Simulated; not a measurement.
# CuSi3, a composed functional: a self-consistent calculation at fixed positions

Program: an electronic-structure code (development build), plane waves with its own PAW datasets. The cell is a known structure type with other elements put in, then strained and with its atoms displaced. It was generated, and needn't be a real material.

## Input

Lengths are in Å, energies in eV and positions fractional. Keys for the starting density, mixing and convergence are left out.

```yaml
crystal:
  lattice:
    - [3.78434, 0.007453, 0.066872]
    - [0.007453, 3.990203, -0.061265]
    - [0.066872, -0.061265, 3.830228]
  atoms:
    - { symbol: Cu, position: [0.976922, 0.002378, 0.007741], spin: 1.0 }
    - { symbol: Si, position: [0.007355, 0.48653, 0.505298] }
    - { symbol: Si, position: [0.50518, 0.987175, 0.490847] }
    - { symbol: Si, position: [0.485438, 0.515165, 0.979931] }
kpoints:
  mp_grid: { grid: [3, 3, 3], shift: [0, 0, 0] }
magnetization:
  spin_polarized: true
scf:
  occupations: { method: fermi_dirac }
hamiltonian:
  pseudopotentials: { kind: paw }
  xc: { preset: r2scan0, exx: 0.139 }
basis:
  ecutwfc: 500
```

## Result

The hybrid ran on the mesh above. Its free energy and density were then corrected to a 5×5×5 mesh, by adding the change that an r2SCAN run showed between the two meshes.

- Free energy: -8544.6567 eV per cell, -2136.1642 eV per atom (its zero depends on the PAW datasets)
- Valence electrons: 31
- k-points at the start of the run: 14
- Spin: collinear
- Total spin moment of the cell: about 0.1 μB

Electrons near each atom are the smooth valence density's integral over a sphere (radii in Å: Cu 1.40, Si 1.40). The spheres may overlap, only waves up to 11 Å⁻¹ are summed, and the values aren't ionic charges. The spin moments are the program's own, from other spheres that don't overlap.

| Atom | Electrons | Spin moment, μB |
|---|---|---|
| Cu 1 | 18.66 | 0.01 |
| Si 2 | 3.29 | 0.01 |
| Si 3 | 3.30 | 0.01 |
| Si 4 | 3.30 | 0.01 |

Long-wave Fourier components of the smooth valence density, as its integral over the cell times exp(-iG·r), in electrons:

| h k l | d, Å | Re | Im |
|---|---|---|---|
| 0 1 0 | 3.989 | 14.3 | -0.07 |
| 0 0 1 | 3.827 | 14.2 | -0.60 |
| 1 0 0 | 3.783 | 14.0 | 2.12 |
| 0 1 -1 | 2.806 | 13.4 | 0.75 |
| 1 1 0 | 2.751 | 13.1 | 1.76 |
| 1 0 1 | 2.739 | 13.2 | 1.27 |
| 1 -1 0 | 2.738 | 13.1 | 2.57 |
| 0 1 1 | 2.719 | 13.2 | -0.98 |
| 1 0 -1 | 2.644 | 12.8 | 2.64 |
| 1 -1 1 | 2.278 | 13.2 | 1.42 |
| 1 1 1 | 2.238 | 13.0 | 1.06 |
| 1 1 -1 | 2.230 | 12.7 | 2.20 |
| 1 -1 -1 | 2.179 | 12.3 | 2.50 |
| 0 2 0 | 1.994 | 11.3 | -0.34 |

This state isn't known to be the ground state.
